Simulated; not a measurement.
# F2O2Cl2Pb4, r2SCAN: a self-consistent calculation at fixed positions

Program: an electronic-structure code (development build), plane waves with its own PAW datasets. The cell is strained, with displaced atoms. It was generated, and needn't be a real material.

## Input

Lengths are in Å, energies in eV and positions fractional. Keys for the starting density, mixing and convergence are left out.

```yaml
crystal:
  lattice:
    - [-5.712915, -0.033346, -0.00067]
    - [-0.0332, -5.695452, -0.011879]
    - [0.01733, 2.860732, 6.303456]
  atoms:
    - { symbol: F, position: [0.49297, 0.25297, 0.494121] }
    - { symbol: F, position: [0.485367, 0.755785, 0.493529] }
    - { symbol: O, position: [0.987608, 0.241517, 0.467393] }
    - { symbol: O, position: [0.989887, 0.756828, 0.514704] }
    - { symbol: Cl, position: [0.790732, 0.244728, 0.987991] }
    - { symbol: Cl, position: [0.208765, 0.751016, 0.985998] }
    - { symbol: Pb, position: [0.782354, 0.903161, 0.28626] }
    - { symbol: Pb, position: [0.248727, 0.382826, 0.279169] }
    - { symbol: Pb, position: [0.750608, 0.620088, 0.713978] }
    - { symbol: Pb, position: [0.218731, 0.086803, 0.694143] }
kpoints:
  mp_grid: { grid: [3, 4, 3], shift: [0.5, 0.5, 0.5] }
magnetization:
  spin_polarized: false
scf:
  occupations: { method: gaussian, width: 0.0204 }
  lower_state_search: "off"
hamiltonian:
  pseudopotentials: { kind: paw }
  xc: r2scan
basis:
  ecutwfc: 500
```

## Result

- Free energy: -52613.4221 eV per cell, -5261.3422 eV per atom (its zero depends on the PAW datasets)
- Energy extrapolated to zero smearing: -52613.4221 eV per cell
- Valence electrons: 96
- k-points at the start of the run: 18
- Spin: not polarised

Electrons near each atom are the smooth valence density's integral over a sphere (radii in Å: F 0.96, O 0.95, Cl 1.28, Pb 1.40). The spheres may overlap, only waves up to 11 Å⁻¹ are summed, and the values aren't ionic charges.

| Atom | Electrons |
|---|---|
| F 1 | 6.73 |
| F 2 | 6.73 |
| O 3 | 5.65 |
| O 4 | 5.66 |
| Cl 5 | 6.20 |
| Cl 6 | 6.20 |
| Pb 7 | 11.90 |
| Pb 8 | 11.80 |
| Pb 9 | 11.80 |
| Pb 10 | 11.89 |

Long-wave Fourier components of the smooth valence density, as its integral over the cell times exp(-iG·r), in electrons:

| h k l | d, Å | Re | Im |
|---|---|---|---|
| 0 0 1 | 6.298 | -23.8 | -0.67 |
| 1 0 0 | 5.713 | 5.71 | -0.09 |
| 0 1 -1 | 5.197 | 2.32 | -0.11 |
| 0 1 0 | 5.181 | 3.09 | 0.70 |
| 1 0 -1 | 4.231 | 3.98 | 0.91 |
| 1 0 1 | 4.231 | 2.70 | 0.77 |
| 1 1 -1 | 3.865 | -15.2 | 0.18 |
| 1 1 0 | 3.858 | -9.59 | 0.07 |
| 1 -1 1 | 3.824 | 12.3 | 0.18 |
| 1 -1 0 | 3.818 | 16.3 | -0.19 |
| 0 1 -2 | 3.386 | -1.97 | 0.48 |
| 0 1 1 | 3.373 | -5.61 | 0.26 |
| 0 0 2 | 3.149 | 0.17 | 0.87 |
| 1 1 -2 | 2.922 | 29.6 | -2.69 |

This state isn't known to be the ground state.
